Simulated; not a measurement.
# Cl6Au2, PBE: a self-consistent calculation at fixed positions

Program: an electronic-structure code (development build), plane waves with its own PAW datasets. The cell is disordered. It was generated, and needn't be a real material.

## Input

Lengths are in Å, energies in eV and positions fractional. Keys for the starting density, mixing and convergence are left out.

```yaml
crystal:
  lattice:
    - [6.186212, -0.457148, -0.371354]
    - [0.02137, 5.907193, -1.49032]
    - [0.736203, -0.241263, 5.555631]
  atoms:
    - { symbol: Cl, position: [0.33444, 0.73078, 0.644342] }
    - { symbol: Cl, position: [0.724629, 0.730557, 0.362615] }
    - { symbol: Cl, position: [0.966183, 0.986593, 0.804873] }
    - { symbol: Cl, position: [0.699991, 0.608899, 0.839965] }
    - { symbol: Cl, position: [0.578101, 0.142991, 0.703165] }
    - { symbol: Cl, position: [0.6941, 0.234085, 0.204499] }
    - { symbol: Au, position: [0.19119, 0.223324, 0.43624] }
    - { symbol: Au, position: [0.125277, 0.520997, 0.041319] }
kpoints:
  mp_grid: { grid: [3, 3, 4], shift: [0.5, 0.0, 0.5] }
magnetization:
  spin_polarized: false
scf:
  occupations: { method: fermi_dirac }
  lower_state_search: "off"
hamiltonian:
  pseudopotentials: { kind: paw }
  xc: pbe
basis:
  ecutwfc: 420
```

## Result

- Free energy: -32769.5553 eV per cell, -4096.1944 eV per atom (its zero depends on the PAW datasets)
- Energy extrapolated to zero smearing: -32769.4147 eV per cell
- Valence electrons: 80
- k-points at the start of the run: 18
- Spin: not polarised

Electrons near each atom are the smooth valence density's integral over a sphere (radii in Å: Cl 1.28, Au 1.40). The spheres may overlap, only waves up to 11 Å⁻¹ are summed, and the values aren't ionic charges.

| Atom | Electrons |
|---|---|
| Cl 1 | 5.96 |
| Cl 2 | 5.94 |
| Cl 3 | 5.96 |
| Cl 4 | 5.95 |
| Cl 5 | 5.94 |
| Cl 6 | 5.96 |
| Au 7 | 17.42 |
| Au 8 | 17.42 |

Long-wave Fourier components of the smooth valence density, as its integral over the cell times exp(-iG·r), in electrons:

| h k l | d, Å | Re | Im |
|---|---|---|---|
| 1 0 0 | 6.193 | 10.6 | -11.4 |
| 0 1 0 | 5.839 | -9.53 | -8.75 |
| 0 0 1 | 5.369 | -1.50 | -0.31 |
| 0 1 -1 | 4.657 | -7.57 | 3.97 |
| 1 -1 0 | 4.322 | 3.47 | 9.91 |
| 1 0 1 | 4.188 | 5.03 | 0.16 |
| 1 1 0 | 4.179 | -15.2 | 4.63 |
| 1 0 -1 | 3.937 | 11.8 | 10.3 |
| 1 -1 1 | 3.875 | -17.0 | 1.87 |
| 1 1 -1 | 3.586 | 4.29 | 5.07 |
| 0 1 1 | 3.494 | -23.0 | 15.4 |
| 2 0 0 | 3.097 | -14.4 | -24.0 |
| 1 1 1 | 3.070 | 4.61 | 23.6 |
| 1 -1 -1 | 3.017 | -20.4 | 3.71 |

This state isn't known to be the ground state.
